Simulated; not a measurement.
# Sb4Ni4Sm2, PBE: a self-consistent calculation at fixed positions

Program: an electronic-structure code (development build), plane waves with its own PAW datasets. The cell is strained, with displaced atoms. It was generated, and needn't be a real material.

## Input

Lengths are in Å, energies in eV and positions fractional. Keys for the starting density, mixing and convergence are left out.

```yaml
crystal:
  lattice:
    - [-2.191268, 2.205071, 5.080405]
    - [4.357397, -0.001841, -0.010122]
    - [2.187586, 6.538767, -5.048793]
  atoms:
    - { symbol: Sb, position: [0.070037, 0.354251, 0.286743] }
    - { symbol: Sb, position: [0.563441, 0.404622, 0.813332] }
    - { symbol: Sb, position: [0.423731, 0.61752, 0.163747] }
    - { symbol: Sb, position: [0.955809, 0.661587, 0.708117] }
    - { symbol: Ni, position: [0.177499, 0.329238, 0.61827] }
    - { symbol: Ni, position: [0.651721, 0.279182, 0.096689] }
    - { symbol: Ni, position: [0.365481, 0.720135, 0.865537] }
    - { symbol: Ni, position: [0.887584, 0.731992, 0.369435] }
    - { symbol: Sm, position: [0.96071, 0.891804, 0.015235] }
    - { symbol: Sm, position: [0.499537, 0.014167, 0.466945] }
kpoints:
  mp_grid: { grid: [4, 5, 3], shift: [0.5, 0.0, 0.5] }
magnetization:
  spin_polarized: false
scf:
  occupations: { method: fermi_dirac }
  lower_state_search: "off"
hamiltonian:
  pseudopotentials: { kind: paw }
  xc: pbe
basis:
  ecutwfc: 420
```

## Result

- Free energy: -65779.1786 eV per cell, -6577.9179 eV per atom (its zero depends on the PAW datasets)
- Energy extrapolated to zero smearing: -65778.3478 eV per cell
- Valence electrons: 164
- k-points at the start of the run: 30
- Spin: not polarised

Electrons near each atom are the smooth valence density's integral over a sphere (radii in Å: Sb 1.40, Ni 1.38, Sm 1.40). The spheres may overlap, only waves up to 11 Å⁻¹ are summed, and the values aren't ionic charges.

| Atom | Electrons |
|---|---|
| Sb 1 | 13.57 |
| Sb 2 | 13.67 |
| Sb 3 | 13.53 |
| Sb 4 | 13.43 |
| Ni 5 | 17.69 |
| Ni 6 | 18.00 |
| Ni 7 | 18.04 |
| Ni 8 | 17.60 |
| Sm 9 | 13.88 |
| Sm 10 | 13.68 |

Long-wave Fourier components of the smooth valence density, as its integral over the cell times exp(-iG·r), in electrons:

| h k l | d, Å | Re | Im |
|---|---|---|---|
| 0 0 1 | 8.008 | 7.09 | -1.45 |
| 1 0 0 | 5.365 | -0.31 | -2.69 |
| 1 0 -1 | 5.067 | -36.8 | 14.7 |
| 1 0 1 | 4.025 | -2.46 | 2.37 |
| 1 -1 -1 | 4.010 | -5.10 | -4.85 |
| 0 0 2 | 4.004 | -7.27 | 0.76 |
| 0 1 0 | 3.996 | -24.6 | 9.54 |
| 1 -1 0 | 3.836 | 0.79 | -3.43 |
| 0 1 1 | 3.828 | -8.73 | -1.85 |
| 1 0 -2 | 3.668 | -3.97 | 9.71 |
| 1 -1 -2 | 3.378 | -10.8 | -3.01 |
| 0 1 -1 | 3.368 | 0.20 | 12.2 |
| 1 -1 1 | 3.087 | -2.51 | -1.31 |
| 0 1 2 | 3.085 | -3.31 | 4.58 |

This state isn't known to be the ground state.
